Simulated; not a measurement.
# Mn2F4, r2SCAN with spin-orbit coupling: a self-consistent calculation at fixed positions

Program: an electronic-structure code (development build), plane waves with its own PAW datasets. The cell is strained, with displaced atoms. It was generated, and needn't be a real material.

## Input

Lengths are in Å, energies in eV and positions fractional. Keys for the starting density, mixing and convergence are left out.

```yaml
crystal:
  lattice:
    - [4.716891, -0.068795, 0.079303]
    - [-0.068795, 4.903957, 0.012149]
    - [0.053861, 0.008251, 3.387499]
  atoms:
    - { symbol: Mn, position: [0.998313, 0.9947, 0.99879], spin: 4.5, spin_axis: [0.0159, 0.00244, 0.99987] }
    - { symbol: Mn, position: [0.49504, 0.500961, 0.503621], spin: -4.5, spin_axis: [0.0159, 0.00244, 0.99987] }
    - { symbol: F, position: [0.300407, 0.308957, 0.98185] }
    - { symbol: F, position: [0.193511, 0.804378, 0.493575] }
    - { symbol: F, position: [0.691388, 0.684865, 0.00873] }
    - { symbol: F, position: [0.813545, 0.200144, 0.50599] }
kpoints:
  mp_grid: { grid: [4, 4, 5], shift: [0.5, 0.5, 0.0] }
magnetization:
  noncollinear: true
  spin_orbit: true
scf:
  occupations: { method: fermi_dirac, width: 0.1219 }
hamiltonian:
  pseudopotentials: { kind: paw_fr }
  xc: r2scan
basis:
  ecutwfc: 500
```

## Result

- Free energy: -11050.2890 eV per cell, -1841.7148 eV per atom (its zero depends on the PAW datasets)
- Energy extrapolated to zero smearing: -11050.2890 eV per cell
- Valence electrons: 58
- k-points at the start of the run: 80
- Spin: spinor wavefunctions
- Total spin moment of the cell: about (0.0, 0.0, 0.0) μB

Electrons near each atom are the smooth valence density's integral over a sphere (radii in Å: Mn 1.40, F 0.96). The spheres may overlap, only waves up to 11 Å⁻¹ are summed, and the values aren't ionic charges. The spin moments are the program's own, under a smooth weight round each atom that overlaps its neighbours', so an atom can show some of a neighbour's spin and they needn't add up to the total.

| Atom | Electrons | Spin moment (x, y, z), μB |
|---|---|---|
| Mn 1 | 14.05 | 0.07, 0.01, 4.33 |
| Mn 2 | 14.09 | -0.07, -0.01, -4.33 |
| F 3 | 6.77 | 0.00, 0.00, -0.11 |
| F 4 | 6.76 | 0.00, 0.00, 0.10 |
| F 5 | 6.77 | 0.00, 0.00, -0.12 |
| F 6 | 6.75 | 0.00, 0.00, 0.11 |

Long-wave Fourier components of the smooth valence density, as its integral over the cell times exp(-iG·r), in electrons:

| h k l | d, Å | Re | Im |
|---|---|---|---|
| 0 1 0 | 4.902 | -0.77 | 0.32 |
| 1 0 0 | 4.714 | 0.43 | -0.47 |
| 1 -1 0 | 3.448 | 24.8 | 0.31 |
| 0 0 1 | 3.386 | -0.05 | 0.67 |
| 1 1 0 | 3.350 | 24.7 | -0.06 |
| 1 0 1 | 2.794 | 12.8 | 0.20 |
| 0 1 1 | 2.793 | 13.6 | 0.00 |
| 0 1 -1 | 2.779 | 11.1 | 0.53 |
| 1 0 -1 | 2.708 | 11.7 | 0.65 |
| 0 2 0 | 2.451 | 3.65 | 0.45 |
| 1 -1 1 | 2.440 | 16.7 | 0.03 |
| 1 1 1 | 2.414 | -17.2 | 0.20 |
| 1 -1 -1 | 2.392 | 17.0 | -1.10 |
| 2 0 0 | 2.357 | 3.63 | 0.67 |

This state isn't known to be the ground state.
